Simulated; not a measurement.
# PrCuGa3, r2SCAN: a self-consistent calculation at fixed positions

Program: an electronic-structure code (development build), plane waves with its own PAW datasets. The cell is a slab in vacuum. It was generated, and needn't be a real material.

## Input

Lengths are in Å, energies in eV and positions fractional. Keys for the starting density, mixing and convergence are left out.

```yaml
crystal:
  lattice:
    - [4.216244, 0.0, 0.0]
    - [2.002195, -5.793494, 0.0]
    - [0.0, 0.0, 13.173236]
  atoms:
    - { symbol: Pr, position: [0.987246, 0.991669, 0.271276] }
    - { symbol: Cu, position: [0.532172, 0.012478, 0.077472] }
    - { symbol: Ga, position: [0.861806, 0.248963, 0.051591] }
    - { symbol: Ga, position: [0.277557, 0.376173, 0.205052] }
    - { symbol: Ga, position: [0.654965, 0.601771, 0.138208] }
kpoints:
  mp_grid: { grid: [5, 3, 1], shift: [0.0, 0.0, 0.0] }
magnetization:
  spin_polarized: false
scf:
  occupations: { method: fermi_dirac }
  lower_state_search: standard
hamiltonian:
  pseudopotentials: { kind: paw }
  xc: r2scan
basis:
  ecutwfc: 500
```

## Result

- Free energy: -24947.3042 eV per cell, -4989.4608 eV per atom (its zero depends on the PAW datasets)
- Energy extrapolated to zero smearing: -24947.0808 eV per cell
- Valence electrons: 71
- k-points at the start of the run: 8
- Spin: not polarised

Electrons near each atom are the smooth valence density's integral over a sphere (radii in Å: Pr 1.40, Cu 1.40, Ga 1.40). The spheres may overlap, only waves up to 11 Å⁻¹ are summed, and the values aren't ionic charges.

| Atom | Electrons |
|---|---|
| Pr 1 | 10.33 |
| Cu 2 | 18.39 |
| Ga 3 | 11.99 |
| Ga 4 | 11.97 |
| Ga 5 | 12.06 |

Long-wave Fourier components of the smooth valence density, as its integral over the cell times exp(-iG·r), in electrons:

| h k l | d, Å | Re | Im |
|---|---|---|---|
| 0 0 1 | 13.173 | 38.9 | -46.9 |
| 0 0 2 | 6.587 | -2.84 | -37.4 |
| 0 1 0 | 5.793 | 9.70 | -13.7 |
| 0 1 1 | 5.303 | -0.26 | -12.4 |
| 0 1 -1 | 5.303 | 12.4 | -7.12 |
| 0 0 3 | 4.391 | -6.25 | -15.7 |
| 0 1 2 | 4.350 | 3.86 | -3.47 |
| 0 1 -2 | 4.350 | 14.4 | -5.11 |
| 1 0 0 | 3.985 | -9.24 | 10.1 |
| 1 1 0 | 3.938 | -6.49 | -2.89 |
| 1 0 1 | 3.814 | -11.3 | 16.9 |
| 1 0 -1 | 3.814 | -13.9 | 8.68 |
| 1 1 1 | 3.773 | -7.61 | -3.04 |
| 1 1 -1 | 3.773 | -10.1 | -10.1 |

This state isn't known to be the ground state.
